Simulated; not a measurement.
# BrNAl7H4, r2SCAN: a self-consistent calculation at fixed positions

Program: an electronic-structure code (development build), plane waves with its own PAW datasets. The cell is a known structure type with other elements put in, at an estimated volume. It was generated, and needn't be a real material.

## Input

Lengths are in Å, energies in eV and positions fractional. Keys for the starting density, mixing and convergence are left out.

```yaml
crystal:
  lattice:
    - [5.324866, 4.781987, 0.0]
    - [5.324866, -4.781987, 0.0]
    - [0.023789, 0.0, -4.620526]
  atoms:
    - { symbol: Br, position: [0.10141, 0.10141, 0.01163] }
    - { symbol: "N", position: [0.771, 0.771, 0.818] }
    - { symbol: Al, position: [0.2787, 0.2787, 0.214] }
    - { symbol: Al, position: [0.4818, 0.1998, 0.29] }
    - { symbol: Al, position: [0.1998, 0.4818, 0.29] }
    - { symbol: H, position: [0.540065, 0.042613, 0.225478] }
    - { symbol: H, position: [0.042613, 0.540065, 0.225478] }
    - { symbol: Al, position: [0.61, 0.3276, 0.452] }
    - { symbol: Al, position: [0.3276, 0.61, 0.452] }
    - { symbol: H, position: [0.767439, 0.268779, 0.514226] }
    - { symbol: H, position: [0.268779, 0.767439, 0.514226] }
    - { symbol: Al, position: [0.5322, 0.5322, 0.533] }
    - { symbol: Al, position: [0.6666, 0.6666, 0.691] }
kpoints:
  mp_grid: { grid: [3, 3, 4], shift: [0.0, 0.0, 0.0] }
magnetization:
  spin_polarized: false
scf:
  occupations: { method: fermi_dirac }
  lower_state_search: "off"
hamiltonian:
  pseudopotentials: { kind: paw }
  xc: r2scan
basis:
  ecutwfc: 500
```

## Result

- Free energy: -6930.8918 eV per cell, -533.1455 eV per atom (its zero depends on the PAW datasets)
- Energy extrapolated to zero smearing: -6930.7134 eV per cell
- Valence electrons: 37
- k-points at the start of the run: 14
- Spin: not polarised

Electrons near each atom are the smooth valence density's integral over a sphere (radii in Å: Br 1.40, N 1.02, Al 1.40, H 0.66). The spheres may overlap, only waves up to 11 Å⁻¹ are summed, and the values aren't ionic charges.

| Atom | Electrons |
|---|---|
| Br 1 | 6.16 |
| N 2 | 4.93 |
| Al 3 | 3.68 |
| Al 4 | 3.85 |
| Al 5 | 3.85 |
| H 6 | 0.85 |
| H 7 | 0.85 |
| Al 8 | 3.91 |
| Al 9 | 3.91 |
| H 10 | 0.84 |
| H 11 | 0.84 |
| Al 12 | 3.99 |
| Al 13 | 5.08 |

Long-wave Fourier components of the smooth valence density, as its integral over the cell times exp(-iG·r), in electrons:

| h k l | d, Å | Re | Im |
|---|---|---|---|
| 0 1 0 | 7.116 | -2.69 | -1.51 |
| 1 0 0 | 7.116 | -2.69 | -1.51 |
| 1 1 0 | 5.325 | -1.67 | -0.12 |
| 1 -1 0 | 4.782 | 9.65 | 0.00 |
| 0 0 1 | 4.620 | -0.36 | -1.50 |
| 0 1 1 | 3.881 | -0.83 | 0.05 |
| 1 0 1 | 3.881 | -0.83 | 0.05 |
| 0 1 -1 | 3.869 | 13.5 | -1.82 |
| 1 0 -1 | 3.869 | 13.5 | -1.82 |
| 0 2 0 | 3.558 | -3.41 | -3.89 |
| 2 0 0 | 3.558 | -3.41 | -3.89 |
| 1 1 1 | 3.499 | -2.13 | -4.24 |
| 1 1 -1 | 3.481 | -7.25 | -1.71 |
| 1 2 0 | 3.328 | -1.98 | -6.46 |

This state isn't known to be the ground state.
